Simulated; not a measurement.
# ISi2Os2, a composed functional: a self-consistent calculation at fixed positions

Program: an electronic-structure code (development build), plane waves with its own PAW datasets. The cell is a known structure type with other elements put in, at an estimated volume. It was generated, and needn't be a real material.

## Input

Lengths are in Å, energies in eV and positions fractional. Keys for the starting density, mixing and convergence are left out.

```yaml
crystal:
  lattice:
    - [0.0, 4.4149577, 0.0]
    - [4.4149577, 0.0, 0.0]
    - [2.20747885, 2.20747885, -5.16311919]
  atoms:
    - { symbol: I, position: [0.0, 0.0, 0.0] }
    - { symbol: Si, position: [0.3726, 0.3726, 0.2548] }
    - { symbol: Si, position: [0.6274, 0.6274, 0.7452] }
    - { symbol: Os, position: [0.75, 0.25, 0.5] }
    - { symbol: Os, position: [0.25, 0.75, 0.5] }
kpoints:
  mp_grid: { grid: [5, 5, 4], shift: [0.0, 0.0, 0.0] }
magnetization:
  spin_polarized: false
scf:
  occupations: { method: fermi_dirac }
  lower_state_search: "off"
hamiltonian:
  pseudopotentials: { kind: paw }
  xc: { exchange: pbe, correlation: vwn5 }
basis:
  ecutwfc: 420
```

## Result

- Free energy: -31819.7326 eV per cell, -6363.9465 eV per atom (its zero depends on the PAW datasets)
- Energy extrapolated to zero smearing: -31819.6738 eV per cell
- Valence electrons: 57
- k-points at the start of the run: 33
- Spin: not polarised

Electrons near each atom are the smooth valence density's integral over a sphere (radii in Å: I 1.40, Si 1.40, Os 1.40). The spheres may overlap, only waves up to 11 Å⁻¹ are summed, and the values aren't ionic charges.

| Atom | Electrons |
|---|---|
| I 1 | 14.99 |
| Si 2 | 3.50 |
| Si 3 | 3.50 |
| Os 4 | 14.73 |
| Os 5 | 14.73 |

Long-wave Fourier components of the smooth valence density, as its integral over the cell times exp(-iG·r), in electrons:

| h k l | d, Å | Re | Im |
|---|---|---|---|
| 0 0 1 | 5.163 | -12.4 | 0.00 |
| 0 1 0 | 4.059 | 9.66 | 0.00 |
| 0 1 1 | 4.059 | 9.66 | 0.00 |
| 1 0 0 | 4.059 | 9.66 | 0.00 |
| 1 0 1 | 4.059 | 9.66 | 0.00 |
| 1 1 1 | 3.122 | -6.18 | 0.00 |
| 1 -1 0 | 3.122 | -6.17 | 0.00 |
| 0 1 2 | 2.715 | 10.5 | 0.00 |
| 0 1 -1 | 2.715 | 10.5 | 0.00 |
| 1 0 2 | 2.715 | 10.5 | 0.00 |
| 1 0 -1 | 2.715 | 10.5 | 0.00 |
| 1 1 0 | 2.671 | 25.0 | 0.00 |
| 1 1 2 | 2.671 | 25.0 | 0.00 |
| 1 -1 1 | 2.671 | 25.0 | 0.00 |

This state isn't known to be the ground state.
